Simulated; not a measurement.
# Co2N2, PBEsol +U: a self-consistent calculation at fixed positions

Program: an electronic-structure code (development build), plane waves with its own PAW datasets. The cell is a known structure type with other elements put in, at an estimated volume. It was generated, and needn't be a real material.

## Input

Lengths are in Å, energies in eV and positions fractional. Keys for the starting density, mixing and convergence are left out.

```yaml
crystal:
  lattice:
    - [4.12426558, 2.06213279, 2.06213279]
    - [2.06213279, 4.12426558, 2.06213279]
    - [2.06213279, 2.06213279, 4.12426558]
  atoms:
    - { symbol: Co, position: [0.0, 0.0, 0.0], spin: 4.0 }
    - { symbol: Co, position: [0.5, 0.5, 0.5], spin: -4.0 }
    - { symbol: "N", position: [0.25, 0.25, 0.25] }
    - { symbol: "N", position: [0.75, 0.75, 0.75] }
kpoints:
  mp_grid: { grid: [7, 7, 7], shift: [0.5, 0.5, 0.5] }
magnetization:
  spin_polarized: true
scf:
  occupations: { method: fermi_dirac, width: 0.0214 }
hamiltonian:
  pseudopotentials: { kind: paw }
  xc: pbesol
  hubbard:
    projectors: all-electron-ortho-atomic
    sites: [{ species: Co, l: d, u_eff: 4.26 }]
basis:
  ecutwfc: 420
```

## Result

- Free energy: -10936.3535 eV per cell, -2734.0884 eV per atom (its zero depends on the PAW datasets)
- Energy extrapolated to zero smearing: -10936.3522 eV per cell
- Valence electrons: 44
- k-points at the start of the run: 172 (the crystal's symmetry wasn't imposed)
- Spin: collinear
- Total spin moment of the cell: about -4.0 μB

Electrons near each atom are the smooth valence density's integral over a sphere (radii in Å: Co 1.39, N 1.02). The spheres may overlap, only waves up to 11 Å⁻¹ are summed, and the values aren't ionic charges. The spin moments are the program's own, from other spheres that don't overlap.

| Atom | Electrons | Spin moment, μB |
|---|---|---|
| Co 1 | 17.14 | -2.08 |
| Co 2 | 17.13 | -2.09 |
| N 3 | 4.88 | 0.19 |
| N 4 | 4.88 | 0.19 |

Long-wave Fourier components of the smooth valence density, as its integral over the cell times exp(-iG·r), in electrons:

| h k l | d, Å | Re | Im |
|---|---|---|---|
| 0 0 1 | 2.487 | 0.06 | 0.00 |
| 0 1 0 | 2.487 | 0.05 | 0.00 |
| 1 0 0 | 2.487 | 0.05 | 0.00 |
| 0 1 1 | 2.381 | 16.4 | 0.00 |
| 1 0 1 | 2.381 | 16.4 | 0.00 |
| 1 1 0 | 2.381 | 16.5 | 0.00 |
| 2 2 2 | 2.381 | 16.5 | 0.00 |
| 1 1 2 | 2.062 | 23.8 | 0.00 |
| 1 2 1 | 2.062 | 23.8 | 0.00 |
| 2 1 1 | 2.062 | 23.8 | 0.00 |
| 1 2 2 | 1.892 | -0.10 | 0.00 |
| 2 1 2 | 1.892 | -0.10 | 0.00 |
| 2 2 3 | 1.587 | -0.16 | 0.00 |
| 3 3 3 | 1.587 | -0.09 | 0.00 |

This state isn't known to be the ground state.
